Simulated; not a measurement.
# Pd6Tm2, r2SCAN +U: a self-consistent calculation at fixed positions

Program: an electronic-structure code (development build), plane waves with its own PAW datasets. The cell matches entry 1537931 of the Crystallography Open Database, at 1.040 times its volume per atom.

## Input

Lengths are in Å, energies in eV and positions fractional. Keys for the starting density, mixing and convergence are left out.

```yaml
crystal:
  lattice:
    - [4.09714669, 0.0, 0.0]
    - [0.0, 4.09714669, 0.0]
    - [0.0, 0.0, 8.19429337]
  atoms:
    - { symbol: Pd, position: [0.0, 0.5, 0.25], spin: 1.0 }
    - { symbol: Pd, position: [0.0, 0.5, 0.75], spin: 1.0 }
    - { symbol: Pd, position: [0.5, 0.0, 0.25], spin: 1.0 }
    - { symbol: Pd, position: [0.5, 0.0, 0.75], spin: 1.0 }
    - { symbol: Pd, position: [0.5, 0.5, 0.0], spin: 1.0 }
    - { symbol: Pd, position: [0.5, 0.5, 0.5], spin: 1.0 }
    - { symbol: Tm, position: [0.0, 0.0, 0.0], spin: 2.0 }
    - { symbol: Tm, position: [0.0, 0.0, 0.5], spin: 2.0 }
kpoints:
  mp_grid: { grid: [5, 5, 3], shift: [0.5, 0.5, 0.5] }
magnetization:
  spin_polarized: true
scf:
  occupations: { method: fermi_dirac }
hamiltonian:
  pseudopotentials: { kind: paw }
  xc: r2scan
  hubbard:
    projectors: all-electron-ortho-atomic
    sites:
      - { species: Pd, l: d, u_eff: 2.44 }
      - { species: Tm, l: f, u_eff: 3.71 }
basis:
  ecutwfc: 500
```

## Result

- Free energy: -67762.9165 eV per cell, -8470.3646 eV per atom (its zero depends on the PAW datasets)
- Energy extrapolated to zero smearing: -67762.8780 eV per cell
- Valence electrons: 154
- k-points at the start of the run: 38 (the crystal's symmetry wasn't imposed)
- Spin: collinear
- Total spin moment of the cell: about 4.0 μB

Electrons near each atom are the smooth valence density's integral over a sphere (radii in Å: Pd 1.40, Tm 1.40). The spheres may overlap, only waves up to 11 Å⁻¹ are summed, and the values aren't ionic charges. The spin moments are the program's own, from other spheres that don't overlap.

| Atom | Electrons | Spin moment, μB |
|---|---|---|
| Pd 1 | 17.40 | 0.00 |
| Pd 2 | 17.40 | 0.00 |
| Pd 3 | 17.40 | 0.00 |
| Pd 4 | 17.40 | 0.00 |
| Pd 5 | 17.40 | 0.00 |
| Pd 6 | 17.40 | 0.00 |
| Tm 7 | 20.77 | 2.00 |
| Tm 8 | 20.77 | 2.00 |

Long-wave Fourier components of the smooth valence density, as its integral over the cell times exp(-iG·r), in electrons:

| h k l | d, Å | Re | Im |
|---|---|---|---|
| 0 1 0 | 4.097 | 7.74 | 0.00 |
| 1 0 0 | 4.097 | 7.74 | 0.00 |
| 0 0 2 | 4.097 | 7.73 | 0.00 |
| 1 1 0 | 2.897 | 7.67 | 0.00 |
| 1 -1 0 | 2.897 | 7.68 | 0.00 |
| 0 1 2 | 2.897 | 7.67 | 0.00 |
| 0 1 -2 | 2.897 | 7.67 | 0.00 |
| 1 0 2 | 2.897 | 7.67 | 0.00 |
| 1 0 -2 | 2.897 | 7.67 | 0.00 |
| 1 1 2 | 2.365 | 82.2 | 0.00 |
| 1 1 -2 | 2.365 | 82.2 | 0.00 |
| 1 -1 2 | 2.365 | 82.2 | 0.00 |
| 1 -1 -2 | 2.365 | 82.2 | 0.00 |
| 0 2 0 | 2.049 | 69.6 | 0.00 |

This state isn't known to be the ground state. An open f shell has many self-consistent states, and a run often ends in a higher one.
